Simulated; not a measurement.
# KScS2, r2SCAN: a self-consistent calculation at fixed positions

Program: an electronic-structure code (development build), plane waves with its own PAW datasets. The cell is strained, with displaced atoms. It was generated, and needn't be a real material.

## Input

Lengths are in Å, energies in eV and positions fractional. Keys for the starting density, mixing and convergence are left out.

```yaml
crystal:
  lattice:
    - [3.856762, -0.044893, 0.051578]
    - [-1.96726, 3.392283, 0.050355]
    - [0.123911, -2.079511, 7.51391]
  atoms:
    - { symbol: K, position: [0.006586, 0.997169, 0.990893] }
    - { symbol: Sc, position: [0.546566, 0.007093, 0.499491] }
    - { symbol: S, position: [0.227786, 0.486809, 0.698901] }
    - { symbol: S, position: [0.763469, 0.514902, 0.308927] }
kpoints:
  mp_grid: { grid: [6, 6, 3], shift: [0.0, 0.5, 0.0] }
magnetization:
  spin_polarized: false
scf:
  occupations: { method: gaussian, width: 0.0248 }
  lower_state_search: "off"
hamiltonian:
  pseudopotentials: { kind: paw }
  xc: r2scan
basis:
  ecutwfc: 500
```

## Result

- Free energy: -5502.6280 eV per cell, -1375.6570 eV per atom (its zero depends on the PAW datasets)
- Energy extrapolated to zero smearing: -5502.6280 eV per cell
- Valence electrons: 32
- k-points at the start of the run: 54
- Spin: not polarised

Electrons near each atom are the smooth valence density's integral over a sphere (radii in Å: K 1.40, Sc 1.40, S 1.32). The spheres may overlap, only waves up to 11 Å⁻¹ are summed, and the values aren't ionic charges.

| Atom | Electrons |
|---|---|
| K 1 | 7.85 |
| Sc 2 | 9.37 |
| S 3 | 5.38 |
| S 4 | 5.38 |

Long-wave Fourier components of the smooth valence density, as its integral over the cell times exp(-iG·r), in electrons:

| h k l | d, Å | Re | Im |
|---|---|---|---|
| 0 0 1 | 7.557 | -5.49 | 0.52 |
| 0 0 2 | 3.778 | 7.51 | 1.01 |
| 1 -1 0 | 3.343 | -1.18 | 1.34 |
| 0 1 -1 | 3.308 | 0.43 | 0.14 |
| 1 0 0 | 3.298 | -0.21 | 1.73 |
| 0 1 0 | 3.268 | 5.89 | -0.17 |
| 1 -1 1 | 3.241 | 6.12 | -1.68 |
| 1 0 -1 | 3.140 | 5.79 | -2.73 |
| 1 0 1 | 2.917 | 15.3 | -1.65 |
| 1 -1 -1 | 2.902 | 15.5 | -1.79 |
| 0 1 -2 | 2.839 | 14.6 | -0.58 |
| 0 1 1 | 2.763 | 0.79 | 0.53 |
| 1 -1 2 | 2.712 | 1.92 | 1.59 |
| 1 0 -2 | 2.618 | 1.28 | 1.16 |

This state isn't known to be the ground state.
